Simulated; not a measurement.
# O4Bi2IEr, r2SCAN: a self-consistent calculation at fixed positions

Program: an electronic-structure code (development build), plane waves with its own PAW datasets. The cell is a slab in vacuum. It was generated, and needn't be a real material.

## Input

Lengths are in Å, energies in eV and positions fractional. Keys for the starting density, mixing and convergence are left out.

```yaml
crystal:
  lattice:
    - [5.504804, 0.0, 0.0]
    - [0.162433, -9.328797, 0.0]
    - [0.0, 0.0, 13.660925]
  atoms:
    - { symbol: O, position: [0.404437, 0.140555, 0.142785] }
    - { symbol: O, position: [0.862566, 0.122323, 0.163351] }
    - { symbol: O, position: [0.362201, 0.830805, 0.15573] }
    - { symbol: O, position: [0.864398, 0.844168, 0.153453] }
    - { symbol: Bi, position: [0.622288, 0.254031, 0.055876] }
    - { symbol: Bi, position: [0.623973, 0.759328, 0.051661] }
    - { symbol: I, position: [0.116349, 0.48312, 0.045986] }
    - { symbol: Er, position: [0.117396, 0.018814, 0.045315] }
kpoints:
  mp_grid: { grid: [3, 2, 1], shift: [0.5, 0.0, 0.0] }
magnetization:
  spin_polarized: false
scf:
  occupations: { method: fermi_dirac, width: 0.0104 }
  lower_state_search: standard
hamiltonian:
  pseudopotentials: { kind: paw }
  xc: r2scan
basis:
  ecutwfc: 500
```

## Result

- Free energy: -46713.2449 eV per cell, -5839.1556 eV per atom (its zero depends on the PAW datasets)
- Energy extrapolated to zero smearing: -46713.2357 eV per cell
- Valence electrons: 93
- k-points at the start of the run: 4
- Spin: not polarised

Electrons near each atom are the smooth valence density's integral over a sphere (radii in Å: O 0.95, Bi 1.40, I 1.40, Er 1.40). The spheres may overlap, only waves up to 11 Å⁻¹ are summed, and the values aren't ionic charges.

| Atom | Electrons |
|---|---|
| O 1 | 5.55 |
| O 2 | 5.40 |
| O 3 | 5.42 |
| O 4 | 5.43 |
| Bi 5 | 12.80 |
| Bi 6 | 12.81 |
| I 7 | 15.04 |
| Er 8 | 19.85 |

Long-wave Fourier components of the smooth valence density, as its integral over the cell times exp(-iG·r), in electrons:

| h k l | d, Å | Re | Im |
|---|---|---|---|
| 0 0 1 | 13.661 | 76.7 | -40.3 |
| 0 1 0 | 9.329 | 19.1 | -2.71 |
| 0 1 1 | 7.704 | 12.2 | -16.2 |
| 0 1 -1 | 7.704 | 12.7 | 10.1 |
| 0 0 2 | 6.830 | 40.9 | -56.5 |
| 0 1 2 | 5.511 | -2.26 | -18.8 |
| 0 1 -2 | 5.511 | 0.38 | 11.8 |
| 1 0 0 | 5.504 | 6.69 | -4.62 |
| 1 0 1 | 5.105 | 6.74 | -6.38 |
| 1 0 -1 | 5.105 | 6.48 | -4.45 |
| 1 1 0 | 4.777 | 0.91 | -2.94 |
| 1 -1 0 | 4.705 | 4.35 | 0.42 |
| 0 2 0 | 4.664 | 2.73 | -0.62 |
| 0 0 3 | 4.554 | 11.3 | -46.9 |

This state isn't known to be the ground state.
